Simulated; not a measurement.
# Ag6Te3Rb2, r2SCAN: a self-consistent calculation at fixed positions

Program: an electronic-structure code (development build), plane waves with its own PAW datasets. The cell is a crystal's, with a point defect. It was generated, and needn't be a real material.

## Input

Lengths are in Å, energies in eV and positions fractional. Keys for the starting density, mixing and convergence are left out.

```yaml
crystal:
  lattice:
    - [-0.019565, 4.739634, 0.004667]
    - [9.057648, -2.406993, -0.033555]
    - [3.729337, -0.023724, -8.691139]
  atoms:
    - { symbol: Ag, position: [0.675051, 0.384005, 0.533547] }
    - { symbol: Ag, position: [0.300418, 0.595596, 0.463142] }
    - { symbol: Te, position: [0.474826, 0.974263, 0.221278] }
    - { symbol: Te, position: [0.214518, 0.425878, 0.286136] }
    - { symbol: Te, position: [0.795421, 0.583305, 0.701586] }
    - { symbol: Ag, position: [0.058208, 0.128168, 0.581554] }
    - { symbol: Ag, position: [0.958395, 0.86635, 0.413456] }
    - { symbol: Rb, position: [0.14582, 0.279639, 0.943477] }
    - { symbol: Rb, position: [0.863012, 0.729531, 0.050351] }
    - { symbol: Ag, position: [0.604318, 0.167318, 0.386107] }
    - { symbol: Ag, position: [0.389144, 0.817421, 0.639041] }
kpoints:
  mp_grid: { grid: [4, 2, 2], shift: [0.0, 0.0, 0.5] }
magnetization:
  spin_polarized: false
scf:
  occupations: { method: fermi_dirac }
  lower_state_search: "off"
hamiltonian:
  pseudopotentials: { kind: paw }
  xc: r2scan
basis:
  ecutwfc: 500
```

## Result

- Free energy: -73166.7813 eV per cell, -6651.5256 eV per atom (its zero depends on the PAW datasets)
- Energy extrapolated to zero smearing: -73166.7724 eV per cell
- Valence electrons: 180
- k-points at the start of the run: 8
- Spin: not polarised

Electrons near each atom are the smooth valence density's integral over a sphere (radii in Å: Ag 1.40, Te 1.40, Rb 1.40). The spheres may overlap, only waves up to 11 Å⁻¹ are summed, and the values aren't ionic charges.

| Atom | Electrons |
|---|---|
| Ag 1 | 17.95 |
| Ag 2 | 17.97 |
| Te 3 | 14.13 |
| Te 4 | 14.11 |
| Te 5 | 14.10 |
| Ag 6 | 17.88 |
| Ag 7 | 17.96 |
| Rb 8 | 7.45 |
| Rb 9 | 7.45 |
| Ag 10 | 17.97 |
| Ag 11 | 17.87 |

Long-wave Fourier components of the smooth valence density, as its integral over the cell times exp(-iG·r), in electrons:

| h k l | d, Å | Re | Im |
|---|---|---|---|
| 0 0 1 | 8.678 | -81.5 | -13.6 |
| 0 1 0 | 8.302 | -1.34 | 2.55 |
| 0 1 1 | 7.726 | -8.64 | -10.6 |
| 0 1 -1 | 5.075 | 11.6 | 14.5 |
| 0 1 2 | 4.685 | 7.70 | -11.4 |
| 1 -1 0 | 4.566 | -8.18 | -1.23 |
| 1 0 0 | 4.549 | -5.15 | -5.34 |
| 0 2 1 | 4.506 | 8.94 | -11.8 |
| 0 0 2 | 4.339 | 19.2 | -4.63 |
| 1 -1 -1 | 4.239 | -1.55 | -8.16 |
| 1 0 1 | 4.219 | -2.95 | 10.4 |
| 0 2 0 | 4.151 | 0.81 | 2.73 |
| 1 -1 1 | 3.867 | 16.7 | 12.8 |
| 0 2 2 | 3.863 | -23.5 | -7.95 |

This state isn't known to be the ground state.
